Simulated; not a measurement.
# Os2Yb2Ge2, a composed functional: a self-consistent calculation at fixed positions

Program: an electronic-structure code (development build), plane waves with its own PAW datasets. The cell is a known structure type with other elements put in, at an estimated volume. It was generated, and needn't be a real material.

## Input

Lengths are in Å, energies in eV and positions fractional. Keys for the starting density, mixing and convergence are left out.

```yaml
crystal:
  lattice:
    - [0.0, 3.956436, 0.0]
    - [5.374733, -1.978218, 0.0]
    - [-1.224458, 1.978218, -5.393127]
  atoms:
    - { symbol: Os, position: [0.19929, 0.80653, 0.40795] }
    - { symbol: Os, position: [0.80071, 0.19347, 0.59205] }
    - { symbol: Yb, position: [0.4405, 0.65864, 0.77764] }
    - { symbol: Yb, position: [0.5595, 0.34136, 0.22236] }
    - { symbol: Ge, position: [0.15497, 0.11527, 0.80533] }
    - { symbol: Ge, position: [0.84503, 0.88473, 0.19467] }
kpoints:
  mp_grid: { grid: [5, 4, 4], shift: [0.0, 0.0, 0.0] }
magnetization:
  spin_polarized: false
scf:
  occupations: { method: tetrahedron }
  lower_state_search: standard
hamiltonian:
  pseudopotentials: { kind: paw }
  xc: { exchange: r2scan, correlation: pbesol }
basis:
  ecutwfc: 500
```

## Result

- Free energy: -59073.4142 eV per cell, -9845.5690 eV per atom (its zero depends on the PAW datasets)
- Valence electrons: 108
- k-points at the start of the run: 42
- Spin: not polarised

Electrons near each atom are the smooth valence density's integral over a sphere (radii in Å: Os 1.40, Yb 1.40, Ge 1.40). The spheres may overlap, only waves up to 11 Å⁻¹ are summed, and the values aren't ionic charges.

| Atom | Electrons |
|---|---|
| Os 1 | 15.03 |
| Os 2 | 15.03 |
| Yb 3 | 22.10 |
| Yb 4 | 22.10 |
| Ge 5 | 13.58 |
| Ge 6 | 13.58 |

Long-wave Fourier components of the smooth valence density, as its integral over the cell times exp(-iG·r), in electrons:

| h k l | d, Å | Re | Im |
|---|---|---|---|
| 0 0 1 | 5.393 | -6.83 | 0.00 |
| 0 1 0 | 5.241 | 4.82 | 0.00 |
| 0 1 -1 | 4.260 | 0.71 | 0.00 |
| 1 0 0 | 3.588 | -14.9 | 0.00 |
| 1 -1 1 | 3.588 | -14.9 | 0.00 |
| 1 0 1 | 3.420 | 11.0 | 0.00 |
| 1 -1 0 | 3.420 | 11.0 | 0.00 |
| 0 1 1 | 3.401 | -9.56 | 0.00 |
| 0 0 2 | 2.697 | -36.5 | 0.00 |
| 1 0 -1 | 2.686 | -22.4 | 0.00 |
| 1 -1 2 | 2.686 | -22.4 | 0.00 |
| 0 1 -2 | 2.648 | 21.8 | 0.00 |
| 1 1 0 | 2.648 | 38.2 | 0.00 |
| 1 -2 1 | 2.648 | 38.2 | 0.00 |

This state isn't known to be the ground state.
